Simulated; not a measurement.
# Si4As4, PBE with spin-orbit coupling: a self-consistent calculation at fixed positions

Program: an electronic-structure code (development build), plane waves with its own PAW datasets. The cell is a known structure type with other elements put in, then strained and with its atoms displaced. It was generated, and needn't be a real material.

## Input

Lengths are in Å, energies in eV and positions fractional. Keys for the starting density, mixing and convergence are left out.

```yaml
crystal:
  lattice:
    - [5.040374, -0.013831, 0.001442]
    - [-0.013831, 4.994426, 0.027168]
    - [0.001442, 0.027168, 5.475365]
  atoms:
    - { symbol: Si, position: [0.835526, 0.841376, 0.849494] }
    - { symbol: Si, position: [0.659545, 0.176319, 0.342174] }
    - { symbol: Si, position: [0.339067, 0.677128, 0.171045] }
    - { symbol: Si, position: [0.167756, 0.31886, 0.678509] }
    - { symbol: As, position: [0.168312, 0.157257, 0.129399] }
    - { symbol: As, position: [0.359112, 0.87572, 0.645364] }
    - { symbol: As, position: [0.668226, 0.359376, 0.873102] }
    - { symbol: As, position: [0.839729, 0.622762, 0.360906] }
kpoints:
  mp_grid: { grid: [4, 4, 4], shift: [0.5, 0.5, 0.0] }
magnetization:
  noncollinear: true
  spin_orbit: true
scf:
  occupations: { method: fermi_dirac }
hamiltonian:
  pseudopotentials: { kind: paw_fr }
  xc: pbe
basis:
  ecutwfc: 420
```

## Result

- Free energy: -21964.0901 eV per cell, -2745.5113 eV per atom (its zero depends on the PAW datasets)
- Energy extrapolated to zero smearing: -21964.0477 eV per cell
- Valence electrons: 76
- k-points at the start of the run: 32
- Spin: spinor wavefunctions, with every site's spin moment under 0.01 μB

Electrons near each atom are the smooth valence density's integral over a sphere (radii in Å: Si 1.40, As 1.40). The spheres may overlap, only waves up to 11 Å⁻¹ are summed, and the values aren't ionic charges.

| Atom | Electrons |
|---|---|
| Si 1 | 3.11 |
| Si 2 | 3.19 |
| Si 3 | 3.12 |
| Si 4 | 3.20 |
| As 5 | 14.05 |
| As 6 | 14.05 |
| As 7 | 14.04 |
| As 8 | 14.03 |

Long-wave Fourier components of the smooth valence density, as its integral over the cell times exp(-iG·r), in electrons:

| h k l | d, Å | Re | Im |
|---|---|---|---|
| 0 0 1 | 5.475 | 1.93 | 0.17 |
| 1 0 0 | 5.040 | -1.41 | 0.86 |
| 0 1 0 | 4.994 | -0.83 | -2.78 |
| 1 0 1 | 3.709 | 0.79 | -16.0 |
| 0 1 1 | 3.709 | -0.92 | -16.5 |
| 1 0 -1 | 3.707 | 0.49 | 14.7 |
| 0 1 -1 | 3.671 | 0.20 | -22.5 |
| 1 -1 0 | 3.557 | -1.59 | -20.6 |
| 1 1 0 | 3.538 | -3.75 | -22.9 |
| 1 -1 -1 | 2.993 | 10.3 | 16.7 |
| 1 1 1 | 2.982 | 10.6 | 16.2 |
| 1 -1 1 | 2.974 | 9.06 | -16.5 |
| 1 1 -1 | 2.961 | 8.85 | -15.6 |
| 0 0 2 | 2.738 | -6.21 | 0.36 |

This state isn't known to be the ground state.
